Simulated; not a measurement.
# Nb2Br8, r2SCAN0: a self-consistent calculation at fixed positions

Program: an electronic-structure code (development build), plane waves with its own PAW datasets. The cell matches entry 7702079 of the Crystallography Open Database, at 0.993 times its volume per atom.

## Input

Lengths are in Å, energies in eV and positions fractional. Keys for the starting density, mixing and convergence are left out.

```yaml
crystal:
  lattice:
    - [0.0, 7.165336, 0.0]
    - [4.115641, -3.582668, 4.666891]
    - [4.476158, 3.582668, -4.666891]
  atoms:
    - { symbol: Nb, position: [0.2168, 0.0, 0.0] }
    - { symbol: Nb, position: [0.7832, 0.0, 0.0] }
    - { symbol: Br, position: [0.2175, 0.2574, 0.8224] }
    - { symbol: Br, position: [0.7825, 0.7426, 0.1776] }
    - { symbol: Br, position: [0.29182, 0.74746, 0.69362] }
    - { symbol: Br, position: [0.23798, 0.25254, 0.30638] }
    - { symbol: Br, position: [0.70818, 0.25254, 0.30638] }
    - { symbol: Br, position: [0.76202, 0.74746, 0.69362] }
    - { symbol: Br, position: [0.6951, 0.2212, 0.831] }
    - { symbol: Br, position: [0.3049, 0.7788, 0.169] }
kpoints:
  mp_grid: { grid: [2, 2, 2], shift: [0, 0, 0] }
magnetization:
  spin_polarized: false
scf:
  occupations: { method: gaussian, width: 0.0107 }
hamiltonian:
  pseudopotentials: { kind: paw }
  xc: r2scan0
basis:
  ecutwfc: 500
```

## Result

The hybrid ran on the mesh above. Its free energy and density were then corrected to a 3×3×3 mesh, by adding the change that an r2SCAN run showed between the two meshes.

- Free energy: -31474.3568 eV per cell, -3147.4357 eV per atom (its zero depends on the PAW datasets)
- Valence electrons: 82
- k-points at the start of the run: 6
- Spin: not polarised

Electrons near each atom are the smooth valence density's integral over a sphere (radii in Å: Nb 1.40, Br 1.40). The spheres may overlap, only waves up to 11 Å⁻¹ are summed, and the values aren't ionic charges.

| Atom | Electrons |
|---|---|
| Nb 1 | 11.15 |
| Nb 2 | 11.15 |
| Br 3 | 6.16 |
| Br 4 | 6.16 |
| Br 5 | 6.14 |
| Br 6 | 6.14 |
| Br 7 | 6.14 |
| Br 8 | 6.14 |
| Br 9 | 6.13 |
| Br 10 | 6.13 |

Long-wave Fourier components of the smooth valence density, as its integral over the cell times exp(-iG·r), in electrons:

| h k l | d, Å | Re | Im |
|---|---|---|---|
| 0 0 1 | 6.444 | 24.3 | 0.00 |
| 0 1 0 | 6.201 | 22.6 | 0.00 |
| 1 0 0 | 5.684 | 0.84 | 0.00 |
| 1 -1 1 | 5.684 | 0.84 | 0.00 |
| 1 0 1 | 5.501 | 4.22 | 0.00 |
| 1 -1 0 | 5.501 | 4.22 | 0.00 |
| 0 1 -1 | 4.667 | 20.8 | 0.00 |
| 0 1 1 | 4.293 | 17.1 | 0.00 |
| 1 0 -1 | 3.603 | 3.08 | 0.00 |
| 1 -1 2 | 3.603 | 3.08 | 0.00 |
| 2 -1 1 | 3.583 | -13.8 | 0.00 |
| 1 1 0 | 3.516 | 2.20 | 0.00 |
| 1 -2 1 | 3.516 | 2.20 | 0.00 |
| 1 0 2 | 3.465 | 4.49 | 0.00 |

This state isn't known to be the ground state.
